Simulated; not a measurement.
# Cd2H4O4, PBE: a self-consistent calculation at fixed positions

Program: an electronic-structure code (development build), plane waves with its own PAW datasets. The cell is strained, with displaced atoms. It was generated, and needn't be a real material.

## Input

Lengths are in Å, energies in eV and positions fractional. Keys for the starting density, mixing and convergence are left out.

```yaml
crystal:
  lattice:
    - [-0.094827, 0.013024, 3.285475]
    - [5.492249, -0.056132, -0.012093]
    - [2.648055, 5.04831, 1.654911]
  atoms:
    - { symbol: Cd, position: [0.853929, 0.844978, 0.30216] }
    - { symbol: Cd, position: [0.155751, 0.146789, 0.699361] }
    - { symbol: H, position: [0.161275, 0.669865, 0.683831] }
    - { symbol: H, position: [0.834582, 0.34667, 0.325117] }
    - { symbol: H, position: [0.832598, 0.491245, 0.009314] }
    - { symbol: O, position: [0.477533, 0.107974, 0.996855] }
    - { symbol: O, position: [0.220489, 0.599884, 0.556444] }
    - { symbol: O, position: [0.759495, 0.156248, 0.447316] }
    - { symbol: H, position: [0.254507, 0.667338, 0.007145] }
    - { symbol: O, position: [0.952664, 0.692205, 0.992781] }
kpoints:
  mp_grid: { grid: [6, 4, 4], shift: [0.0, 0.5, 0.0] }
magnetization:
  spin_polarized: false
scf:
  occupations: { method: fermi_dirac }
  lower_state_search: "off"
hamiltonian:
  pseudopotentials: { kind: paw }
  xc: pbe
basis:
  ecutwfc: 420
```

## Result

- Free energy: -18839.6125 eV per cell, -1883.9613 eV per atom (its zero depends on the PAW datasets)
- Energy extrapolated to zero smearing: -18839.6100 eV per cell
- Valence electrons: 68
- k-points at the start of the run: 48
- Spin: not polarised

Electrons near each atom are the smooth valence density's integral over a sphere (radii in Å: Cd 1.40, H 0.66, O 0.95). The spheres may overlap, only waves up to 11 Å⁻¹ are summed, and the values aren't ionic charges.

| Atom | Electrons |
|---|---|
| Cd 1 | 18.88 |
| Cd 2 | 18.93 |
| H 3 | 1.08 |
| H 4 | 1.12 |
| H 5 | 0.73 |
| O 6 | 5.56 |
| O 7 | 5.87 |
| O 8 | 5.89 |
| H 9 | 0.91 |
| O 10 | 5.87 |

Long-wave Fourier components of the smooth valence density, as its integral over the cell times exp(-iG·r), in electrons:

| h k l | d, Å | Re | Im |
|---|---|---|---|
| 0 0 1 | 5.069 | -9.39 | 0.48 |
| 0 1 0 | 4.868 | 18.9 | 1.23 |
| 0 1 1 | 4.787 | 18.8 | 1.28 |
| 1 0 1 | 3.132 | 18.8 | 0.23 |
| 1 0 0 | 3.119 | 17.8 | 0.20 |
| 0 1 -1 | 2.904 | -19.8 | 3.98 |
| 1 -1 0 | 2.858 | 14.4 | -3.63 |
| 0 1 2 | 2.852 | -19.8 | 4.12 |
| 1 1 1 | 2.781 | 12.4 | -1.14 |
| 0 2 1 | 2.744 | 24.9 | 2.34 |
| 0 0 2 | 2.534 | -4.74 | 0.49 |
| 1 -1 1 | 2.508 | -4.93 | -11.2 |
| 1 -1 -1 | 2.472 | -4.96 | -11.1 |
| 1 1 0 | 2.442 | -7.50 | 10.3 |

This state isn't known to be the ground state.
